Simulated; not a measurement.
# Sr4Sn2S8, r2SCAN: a self-consistent calculation at fixed positions

Program: an electronic-structure code (development build), plane waves with its own PAW datasets. The cell matches entry 1536641 of the Crystallography Open Database, at 0.970 times its volume per atom.

## Input

Lengths are in Å, energies in eV and positions fractional. Keys for the starting density, mixing and convergence are left out.

```yaml
crystal:
  lattice:
    - [-9.877256, 0.0, 0.0]
    - [0.0, -5.103959, 3.585394]
    - [0.0, 5.103959, 3.585394]
  atoms:
    - { symbol: Sr, position: [0.0, 0.20747, 0.20747] }
    - { symbol: Sr, position: [0.5, 0.20747, 0.20747] }
    - { symbol: Sr, position: [0.75, 0.47938, 0.85786] }
    - { symbol: Sr, position: [0.25, 0.85786, 0.47938] }
    - { symbol: Sn, position: [0.75, 0.90394, 0.45694] }
    - { symbol: Sn, position: [0.25, 0.45694, 0.90394] }
    - { symbol: S, position: [0.9438, 0.09856, 0.64564] }
    - { symbol: S, position: [0.0562, 0.64564, 0.09856] }
    - { symbol: S, position: [0.5562, 0.09856, 0.64564] }
    - { symbol: S, position: [0.4438, 0.64564, 0.09856] }
    - { symbol: S, position: [0.75, 0.5092, 0.3848] }
    - { symbol: S, position: [0.25, 0.3848, 0.5092] }
    - { symbol: S, position: [0.75, 0.9522, 0.0936] }
    - { symbol: S, position: [0.25, 0.0936, 0.9522] }
kpoints:
  mp_grid: { grid: [2, 3, 3], shift: [0.5, 0.5, 0.5] }
magnetization:
  spin_polarized: false
scf:
  occupations: { method: fermi_dirac }
  lower_state_search: "off"
hamiltonian:
  pseudopotentials: { kind: paw }
  xc: r2scan
basis:
  ecutwfc: 500
```

## Result

- Free energy: -33566.8934 eV per cell, -2397.6352 eV per atom (its zero depends on the PAW datasets)
- Energy extrapolated to zero smearing: -33566.8934 eV per cell
- Valence electrons: 116
- k-points at the start of the run: 4
- Spin: not polarised

Electrons near each atom are the smooth valence density's integral over a sphere (radii in Å: Sr 1.40, Sn 1.40, S 1.32). The spheres may overlap, only waves up to 11 Å⁻¹ are summed, and the values aren't ionic charges.

| Atom | Electrons |
|---|---|
| Sr 1 | 8.02 |
| Sr 2 | 8.02 |
| Sr 3 | 8.01 |
| Sr 4 | 8.01 |
| Sn 5 | 12.50 |
| Sn 6 | 12.50 |
| S 7 | 5.40 |
| S 8 | 5.40 |
| S 9 | 5.40 |
| S 10 | 5.40 |
| S 11 | 5.43 |
| S 12 | 5.43 |
| S 13 | 5.48 |
| S 14 | 5.48 |

Long-wave Fourier components of the smooth valence density, as the integral over the cell of the density times exp(-iG·r), in electrons:

| h k l | d, Å | Re | Im |
|---|---|---|---|
| 0 0 1 | 5.868 | 1.89 | -8.54 |
| 0 1 0 | 5.868 | 1.89 | -8.54 |
| 0 1 -1 | 5.104 | -22.3 | 0.00 |
| 1 0 1 | 5.045 | 5.61 | -12.2 |
| 1 0 -1 | 5.045 | -5.61 | -12.2 |
| 1 1 0 | 5.045 | -5.61 | 12.2 |
| 1 -1 0 | 5.045 | 5.61 | 12.2 |
| 2 0 0 | 4.939 | -26.1 | 0.00 |
| 1 1 -1 | 4.534 | -1.35 | 0.00 |
| 1 -1 1 | 4.534 | 1.35 | 0.00 |
| 2 0 1 | 3.778 | 7.50 | -13.5 |
| 2 0 -1 | 3.778 | 7.50 | 13.5 |
| 2 1 0 | 3.778 | 7.50 | -13.5 |
| 2 -1 0 | 3.778 | 7.50 | 13.5 |

This state isn't known to be the ground state.
